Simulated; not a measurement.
# LaCu5, LDA: a self-consistent calculation at fixed positions

Program: an electronic-structure code (development build), plane waves with its own PAW datasets. The cell is a known structure type with other elements put in, then strained and with its atoms displaced. It was generated, and needn't be a real material.

## Input

Lengths are in Å, energies in eV and positions fractional. Keys for the starting density, mixing and convergence are left out.

```yaml
crystal:
  lattice:
    - [0.108374, 3.228878, 3.559593]
    - [3.531094, -0.059289, 3.727256]
    - [3.451099, 3.316546, 0.020706]
  atoms:
    - { symbol: La, position: [0.005351, 0.989314, 0.989693] }
    - { symbol: Cu, position: [0.582047, 0.632658, 0.635738], spin: 1, spin_axis: [0.297, 0.8862, 0.35559] }
    - { symbol: Cu, position: [0.163914, 0.611227, 0.602106], spin: 1, spin_axis: [0.84341, 0.51215, 0.16239] }
    - { symbol: Cu, position: [0.600917, 0.589653, 0.178742], spin: 1, spin_axis: [0.79961, -0.45772, -0.38873] }
    - { symbol: Cu, position: [0.716299, 0.125695, 0.562044], spin: 1, spin_axis: [0.16741, 0.98368, 0.06602] }
    - { symbol: Cu, position: [0.296666, 0.202152, 0.302334], spin: 1, spin_axis: [-0.39295, 0.45445, -0.79942] }
kpoints:
  mp_grid: { grid: [5, 5, 5], shift: [0.0, 0.5, 0.0] }
magnetization:
  noncollinear: true
  spin_orbit: false
scf:
  occupations: { method: cold, width: 0.0682 }
hamiltonian:
  pseudopotentials: { kind: paw }
  xc: lda
basis:
  ecutwfc: 420
```

## Result

- Free energy: -38853.4945 eV per cell, -6475.5824 eV per atom (its zero depends on the PAW datasets)
- Energy extrapolated to zero smearing: -38853.4947 eV per cell
- Valence electrons: 106
- k-points at the start of the run: 125
- Spin: spinor wavefunctions, with every site's spin moment under 0.01 μB

Electrons near each atom are the smooth valence density's integral over a sphere (radii in Å: La 1.40, Cu 1.40). The spheres may overlap, only waves up to 11 Å⁻¹ are summed, and the values aren't ionic charges.

| Atom | Electrons |
|---|---|
| La 1 | 8.58 |
| Cu 2 | 19.12 |
| Cu 3 | 19.26 |
| Cu 4 | 19.28 |
| Cu 5 | 19.14 |
| Cu 6 | 18.66 |

Long-wave Fourier components of the smooth valence density, as its integral over the cell times exp(-iG·r), in electrons:

| h k l | d, Å | Re | Im |
|---|---|---|---|
| 0 1 0 | 4.093 | -14.7 | 4.54 |
| 1 1 1 | 4.004 | -15.3 | -3.29 |
| 0 0 1 | 3.981 | -30.8 | -1.50 |
| 1 0 0 | 3.847 | -20.8 | 3.77 |
| 1 1 0 | 3.627 | 9.96 | -1.22 |
| 0 1 1 | 3.433 | -12.9 | 0.33 |
| 1 0 1 | 3.300 | -2.95 | 9.22 |
| 1 2 1 | 2.563 | 16.2 | 5.67 |
| 0 1 -1 | 2.494 | 16.5 | 5.40 |
| 1 0 -1 | 2.429 | 11.7 | -7.39 |
| 1 1 2 | 2.391 | 12.9 | -0.31 |
| 2 1 1 | 2.390 | 10.8 | -15.7 |
| 1 -1 0 | 2.367 | 15.0 | 6.74 |
| 1 2 0 | 2.215 | 10.3 | 28.3 |

This state isn't known to be the ground state.
